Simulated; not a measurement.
# BaTiF3, a composed functional: a self-consistent calculation at fixed positions

Program: an electronic-structure code (development build), plane waves with its own PAW datasets. The cell is a known structure type with other elements put in, at an estimated volume. It was generated, and needn't be a real material.

## Input

Lengths are in Å, energies in eV and positions fractional. Keys for the starting density, mixing and convergence are left out.

```yaml
crystal:
  lattice:
    - [4.14815633, 0.0, 0.0]
    - [0.0, 4.14815633, 0.0]
    - [0.0, 0.0, 4.16589085]
  atoms:
    - { symbol: Ba, position: [0.0, 0.0, 0.0] }
    - { symbol: Ti, position: [0.5, 0.5, 0.482], spin: 1.0 }
    - { symbol: F, position: [0.5, 0.5, 0.016] }
    - { symbol: F, position: [0.5, 0.0, 0.515] }
    - { symbol: F, position: [0.0, 0.5, 0.515] }
kpoints:
  mp_grid: { grid: [4, 4, 4], shift: [0, 0, 0] }
magnetization:
  spin_polarized: true
scf:
  occupations: { method: gaussian, width: 0.1322 }
hamiltonian:
  pseudopotentials: { kind: paw }
  xc: { exchange: pbesol, correlation: pbesol, exx: { coeff: 0.325 } }
basis:
  ecutwfc: 420
```

## Result

- Free energy: -10797.7693 eV per cell, -2159.5539 eV per atom (its zero depends on the PAW datasets)
- Energy extrapolated to zero smearing: -10797.7692 eV per cell
- Valence electrons: 43
- k-points at the start of the run: 18
- Spin: collinear
- Total spin moment of the cell: about 2.7 μB

Electrons near each atom are the smooth valence density's integral over a sphere (radii in Å: Ba 1.40, Ti 1.40, F 0.96). The spheres may overlap, only waves up to 11 Å⁻¹ are summed, and the values aren't ionic charges. The spin moments are the program's own, from other spheres that don't overlap.

| Atom | Electrons | Spin moment, μB |
|---|---|---|
| Ba 1 | 7.37 | 0.07 |
| Ti 2 | 11.56 | 1.44 |
| F 3 | 6.80 | 0.03 |
| F 4 | 6.79 | 0.05 |
| F 5 | 6.79 | 0.03 |

Long-wave Fourier components of the smooth valence density, as its integral over the cell times exp(-iG·r), in electrons:

| h k l | d, Å | Re | Im |
|---|---|---|---|
| 0 0 1 | 4.166 | -9.85 | -0.49 |
| 0 1 0 | 4.148 | -9.90 | 0.00 |
| 1 0 0 | 4.148 | -9.94 | 0.00 |
| 0 1 1 | 2.939 | 5.18 | 1.39 |
| 0 1 -1 | 2.939 | 5.18 | -1.39 |
| 1 0 1 | 2.939 | 5.23 | 1.39 |
| 1 0 -1 | 2.939 | 5.23 | -1.39 |
| 1 1 0 | 2.933 | 5.17 | 0.00 |
| 1 -1 0 | 2.933 | 5.17 | 0.00 |
| 1 1 1 | 2.398 | 10.1 | -2.09 |
| 1 1 -1 | 2.398 | 10.1 | 2.09 |
| 1 -1 1 | 2.398 | 10.1 | -2.09 |
| 1 -1 -1 | 2.398 | 10.1 | 2.09 |
| 0 0 2 | 2.083 | 18.6 | -1.23 |

This state isn't known to be the ground state.
